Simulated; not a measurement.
# Ca2IP, a composed functional: a self-consistent calculation at fixed positions

Program: an electronic-structure code (development build), plane waves with its own PAW datasets. The cell matches entry 1538036 of the Crystallography Open Database, at 1.014 times its volume per atom.

## Input

Lengths are in Å, energies in eV and positions fractional. Keys for the starting density, mixing and convergence are left out.

```yaml
crystal:
  lattice:
    - [4.329806, 0.0, 0.0]
    - [-2.164903, 3.749722, 0.0]
    - [-2.164903, 1.249907, 7.43066]
  atoms:
    - { symbol: Ca, position: [0.2297, 0.7703, 0.6891] }
    - { symbol: Ca, position: [0.7703, 0.2297, 0.3109] }
    - { symbol: I, position: [0.0, 0.0, 0.0] }
    - { symbol: P, position: [0.5, 0.5, 0.5] }
kpoints:
  mp_grid: { grid: [3, 3, 2], shift: [0, 0, 0] }
magnetization:
  spin_polarized: false
scf:
  occupations: { method: gaussian, width: 0.1528 }
hamiltonian:
  pseudopotentials: { kind: paw }
  xc: { exchange: pbesol, correlation: pbesol, exx: { coeff: 0.052 } }
basis:
  ecutwfc: 420
```

## Result

The hybrid ran on the mesh above. Its free energy and density were then corrected to a 5×5×3 mesh, by adding the change that a PBEsol run showed between the two meshes.

- Free energy: -11775.3291 eV per cell, -2943.8323 eV per atom (its zero depends on the PAW datasets)
- Valence electrons: 42
- k-points at the start of the run: 8
- Spin: not polarised

Electrons near each atom are the smooth valence density's integral over a sphere (radii in Å: Ca 1.40, I 1.40, P 1.39). The spheres may overlap, only waves up to 11 Å⁻¹ are summed, and the values aren't ionic charges.

| Atom | Electrons |
|---|---|
| Ca 1 | 8.42 |
| Ca 2 | 8.42 |
| I 3 | 15.13 |
| P 4 | 4.51 |

Long-wave Fourier components of the smooth valence density, as its integral over the cell times exp(-iG·r), in electrons:

| h k l | d, Å | Re | Im |
|---|---|---|---|
| 0 0 1 | 7.431 | 4.36 | 0.00 |
| 0 0 2 | 3.715 | 5.30 | 0.00 |
| 0 1 0 | 3.698 | 10.8 | 0.00 |
| 1 0 0 | 3.698 | 10.8 | 0.00 |
| 1 -1 -1 | 3.698 | 10.8 | 0.00 |
| 0 1 1 | 3.554 | 1.88 | 0.00 |
| 1 0 -1 | 3.554 | 1.88 | 0.00 |
| 1 -1 0 | 3.554 | 1.88 | 0.00 |
| 0 1 -1 | 3.111 | 22.5 | 0.00 |
| 1 0 1 | 3.111 | 22.5 | 0.00 |
| 1 -1 -2 | 3.111 | 22.5 | 0.00 |
| 0 1 2 | 2.870 | 14.6 | 0.00 |
| 1 0 -2 | 2.870 | 14.6 | 0.00 |
| 1 -1 1 | 2.870 | 14.6 | 0.00 |

This state isn't known to be the ground state.
